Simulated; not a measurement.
# Si2Tm2Cu2, r2SCAN: a self-consistent calculation at fixed positions

Program: an electronic-structure code (development build), plane waves with its own PAW datasets. The cell is strained, with displaced atoms. It was generated, and needn't be a real material.

## Input

Lengths are in Å, energies in eV and positions fractional. Keys for the starting density, mixing and convergence are left out.

```yaml
crystal:
  lattice:
    - [4.175445, 0.01628, -0.02776]
    - [-2.073624, 3.560508, 0.034045]
    - [-0.048161, 0.040395, 7.233972]
  atoms:
    - { symbol: Si, position: [0.343043, 0.645493, 0.80213] }
    - { symbol: Si, position: [0.709306, 0.359984, 0.332108] }
    - { symbol: Tm, position: [0.94807, 0.009962, 0.022041] }
    - { symbol: Tm, position: [0.936841, 0.981613, 0.46411] }
    - { symbol: Cu, position: [0.342958, 0.769779, 0.198035] }
    - { symbol: Cu, position: [0.659804, 0.422782, 0.773082] }
kpoints:
  mp_grid: { grid: [5, 5, 3], shift: [0.5, 0.0, 0.5] }
magnetization:
  spin_polarized: false
scf:
  occupations: { method: gaussian, width: 0.0342 }
  lower_state_search: standard
hamiltonian:
  pseudopotentials: { kind: paw }
  xc: r2scan
basis:
  ecutwfc: 500
```

## Result

- Free energy: -40384.0699 eV per cell, -6730.6783 eV per atom (its zero depends on the PAW datasets)
- Energy extrapolated to zero smearing: -40384.0617 eV per cell
- Valence electrons: 92
- k-points at the start of the run: 38
- Spin: not polarised

Electrons near each atom are the smooth valence density's integral over a sphere (radii in Å: Si 1.40, Tm 1.40, Cu 1.40). The spheres may overlap, only waves up to 11 Å⁻¹ are summed, and the values aren't ionic charges.

| Atom | Electrons |
|---|---|
| Si 1 | 3.81 |
| Si 2 | 3.69 |
| Tm 3 | 21.08 |
| Tm 4 | 21.12 |
| Cu 5 | 18.82 |
| Cu 6 | 18.89 |

Long-wave Fourier components of the smooth valence density, as its integral over the cell times exp(-iG·r), in electrons:

| h k l | d, Å | Re | Im |
|---|---|---|---|
| 0 0 1 | 7.233 | 8.17 | -6.67 |
| 0 0 2 | 3.617 | 2.57 | 0.43 |
| 1 0 0 | 3.616 | 14.0 | 12.8 |
| 1 -1 0 | 3.591 | 18.4 | 2.95 |
| 0 1 0 | 3.568 | 20.4 | 9.21 |
| 1 0 -1 | 3.242 | 16.8 | 1.86 |
| 1 -1 -1 | 3.239 | -25.1 | -6.05 |
| 1 0 1 | 3.227 | -23.4 | -10.3 |
| 0 1 1 | 3.215 | 18.7 | -19.1 |
| 1 -1 1 | 3.195 | 16.7 | 11.4 |
| 0 1 -1 | 3.186 | -20.2 | 22.6 |
| 1 -1 -2 | 2.571 | 26.6 | 7.04 |
| 1 0 -2 | 2.565 | 49.4 | 3.31 |
| 0 1 2 | 2.555 | 45.8 | -6.90 |

This state isn't known to be the ground state.
